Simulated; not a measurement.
# P4W2, r2SCAN with spin-orbit coupling: a self-consistent calculation at fixed positions

Program: an electronic-structure code (development build), plane waves with its own PAW datasets. The cell is strained, with displaced atoms. It was generated, and needn't be a real material.

## Input

Lengths are in Å, energies in eV and positions fractional. Keys for the starting density, mixing and convergence are left out.

```yaml
crystal:
  lattice:
    - [3.221379, -0.00054, 0.000591]
    - [1.611641, -5.673271, -0.003207]
    - [-0.000929, -0.003122, -5.056552]
  atoms:
    - { symbol: P, position: [0.401962, 0.149552, 0.873746] }
    - { symbol: P, position: [0.582023, 0.862682, 0.383109] }
    - { symbol: P, position: [0.272574, 0.406217, 0.2061] }
    - { symbol: P, position: [0.667881, 0.607834, 0.702171] }
    - { symbol: W, position: [0.096882, 0.806413, 0.001858] }
    - { symbol: W, position: [0.900332, 0.187398, 0.489512] }
kpoints:
  mp_grid: { grid: [6, 3, 4], shift: [0.5, 0.5, 0.5] }
magnetization:
  noncollinear: true
  spin_orbit: true
scf:
  occupations: { method: gaussian, width: 0.0156 }
hamiltonian:
  pseudopotentials: { kind: paw_fr }
  xc: r2scan
basis:
  ecutwfc: 500
```

## Result

- Free energy: -23783.9452 eV per cell, -3963.9909 eV per atom (its zero depends on the PAW datasets)
- Energy extrapolated to zero smearing: -23783.9451 eV per cell
- Valence electrons: 48
- k-points at the start of the run: 36
- Spin: spinor wavefunctions, with every site's spin moment under 0.01 μB

Electrons near each atom are the smooth valence density's integral over a sphere (radii in Å: P 1.39, W 1.40). The spheres may overlap, only waves up to 11 Å⁻¹ are summed, and the values aren't ionic charges.

| Atom | Electrons |
|---|---|
| P 1 | 4.90 |
| P 2 | 5.07 |
| P 3 | 4.90 |
| P 4 | 4.90 |
| W 5 | 12.61 |
| W 6 | 12.63 |

Long-wave Fourier components of the smooth valence density, as its integral over the cell times exp(-iG·r), in electrons:

| h k l | d, Å | Re | Im |
|---|---|---|---|
| 0 1 0 | 5.673 | 6.98 | 0.26 |
| 0 0 1 | 5.056 | -0.20 | -0.73 |
| 0 1 1 | 3.777 | -1.14 | 13.0 |
| 0 1 -1 | 3.772 | 0.12 | 13.3 |
| 1 1 0 | 3.099 | 8.19 | 0.14 |
| 1 0 0 | 3.099 | 8.15 | -0.28 |
| 0 2 0 | 2.837 | -9.85 | -0.43 |
| 1 0 -1 | 2.643 | 1.40 | -8.16 |
| 1 1 -1 | 2.642 | -1.76 | 8.33 |
| 1 1 1 | 2.642 | 1.31 | 8.07 |
| 1 0 1 | 2.641 | -0.79 | -9.79 |
| 0 0 2 | 2.528 | 9.80 | 1.60 |
| 0 2 1 | 2.475 | 2.73 | 6.71 |
| 0 2 -1 | 2.473 | -3.46 | 6.67 |

This state isn't known to be the ground state.
